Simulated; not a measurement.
# Ru4Ag2, a composed functional: a self-consistent calculation at fixed positions

Program: an electronic-structure code (development build), plane waves with its own PAW datasets. The cell is a known structure type with other elements put in, at an estimated volume. It was generated, and needn't be a real material.

## Input

Lengths are in Å, energies in eV and positions fractional. Keys for the starting density, mixing and convergence are left out.

```yaml
crystal:
  lattice:
    - [0.0, 3.542129, 3.542129]
    - [3.542129, 0.0, 3.542129]
    - [3.542129, 3.542129, 0.0]
  atoms:
    - { symbol: Ru, position: [0.625, 0.625, 0.625] }
    - { symbol: Ru, position: [0.125, 0.625, 0.625] }
    - { symbol: Ru, position: [0.625, 0.625, 0.125] }
    - { symbol: Ru, position: [0.625, 0.125, 0.625] }
    - { symbol: Ag, position: [0.0, 0.0, 0.0] }
    - { symbol: Ag, position: [0.25, 0.25, 0.25] }
kpoints:
  mp_grid: { grid: [5, 5, 5], shift: [0.0, 0.0, 0.0] }
magnetization:
  spin_polarized: false
scf:
  occupations: { method: fermi_dirac, width: 0.0137 }
  lower_state_search: "off"
hamiltonian:
  pseudopotentials: { kind: paw }
  xc:
    exchange: { pbe: { weight: 1.0, kappa: 0.714, mu: 0.2067 } }
    correlation: pbesol
basis:
  ecutwfc: 420
```

## Result

- Free energy: -38675.8747 eV per cell, -6445.9791 eV per atom (its zero depends on the PAW datasets)
- Energy extrapolated to zero smearing: -38675.8722 eV per cell
- Valence electrons: 102
- k-points at the start of the run: 10
- Spin: not polarised

Electrons near each atom are the smooth valence density's integral over a sphere (radii in Å: Ru 1.40, Ag 1.40). The spheres may overlap, only waves up to 11 Å⁻¹ are summed, and the values aren't ionic charges.

| Atom | Electrons |
|---|---|
| Ru 1 | 15.52 |
| Ru 2 | 15.52 |
| Ru 3 | 15.52 |
| Ru 4 | 15.52 |
| Ag 5 | 18.19 |
| Ag 6 | 18.19 |

Long-wave Fourier components of the smooth valence density, as its integral over the cell times exp(-iG·r), in electrons:

| h k l | d, Å | Re | Im |
|---|---|---|---|
| 0 0 1 | 4.090 | -1.90 | 1.90 |
| 0 1 0 | 4.090 | -1.90 | 1.90 |
| 1 0 0 | 4.090 | -1.90 | 1.90 |
| 1 1 1 | 4.090 | -1.90 | -1.90 |
| 0 1 -1 | 2.505 | 21.6 | 0.00 |
| 1 0 -1 | 2.505 | 21.6 | 0.00 |
| 1 1 2 | 2.505 | 21.6 | 0.00 |
| 1 2 1 | 2.505 | 21.6 | 0.00 |
| 1 -1 0 | 2.505 | 21.6 | 0.00 |
| 2 1 1 | 2.505 | 21.6 | 0.00 |
| 0 1 2 | 2.136 | 18.2 | 18.2 |
| 0 2 1 | 2.136 | 18.2 | 18.2 |
| 1 0 2 | 2.136 | 18.2 | 18.2 |
| 1 1 -1 | 2.136 | 18.2 | -18.2 |

This state isn't known to be the ground state.
